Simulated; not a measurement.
# C, a composed functional: a self-consistent calculation at fixed positions

Program: an electronic-structure code (development build), plane waves with its own PAW datasets. The cell is a known structure type with other elements put in, then strained and with its atoms displaced. It was generated, and needn't be a real material.

## Input

Lengths are in Å, energies in eV and positions fractional. Keys for the starting density, mixing and convergence are left out.

```yaml
crystal:
  lattice:
    - [-1.17075, 1.174274, 1.167034]
    - [1.212065, -1.151697, 1.185772]
    - [1.204063, 1.18501, -1.144458]
  atoms:
    - { symbol: C, position: [0.02837, 0.009166, 0.005341] }
kpoints:
  mp_grid: { grid: [10, 10, 10], shift: [0.0, 0.0, 0.5] }
magnetization:
  spin_polarized: false
scf:
  occupations: { method: fermi_dirac }
  lower_state_search: "off"
hamiltonian:
  pseudopotentials: { kind: paw }
  xc: { exchange: r2scan, correlation: pbesol }
basis:
  ecutwfc: 500
```

## Result

- Free energy: -247.7115 eV per cell, -247.7115 eV per atom (its zero depends on the PAW datasets)
- Energy extrapolated to zero smearing: -247.7055 eV per cell
- Valence electrons: 4
- k-points at the start of the run: 500
- Spin: not polarised

Electrons near each atom are the smooth valence density's integral over a sphere (radii in Å: C 1.06). The spheres may overlap, only waves up to 11 Å⁻¹ are summed, and the values aren't ionic charges.

| Atom | Electrons |
|---|---|
| C 1 | 3.48 |

Long-wave Fourier components of the smooth valence density, as its integral over the cell times exp(-iG·r), in electrons:

| h k l | d, Å | Re | Im |
|---|---|---|---|
| 0 1 0 | 1.714 | 0.70 | -0.04 |
| 0 0 1 | 1.711 | 0.70 | -0.02 |
| 1 0 0 | 1.681 | 0.65 | -0.12 |
| 1 -1 0 | 1.664 | 0.61 | -0.07 |
| 1 0 -1 | 1.656 | 0.60 | -0.09 |
| 0 1 -1 | 1.650 | 0.60 | -0.01 |
| 1 -1 -1 | 1.207 | 0.06 | -0.01 |
| 1 -1 1 | 1.179 | 0.06 | -0.01 |
| 1 1 -1 | 1.176 | 0.05 | -0.01 |
| 0 2 0 | 0.857 | -0.02 | 0.00 |
| 0 0 2 | 0.855 | -0.02 | 0.00 |
| 2 0 0 | 0.840 | -0.02 | 0.01 |
| 2 -2 0 | 0.832 | -0.03 | 0.01 |
| 2 0 -2 | 0.828 | -0.03 | 0.01 |

This state isn't known to be the ground state.
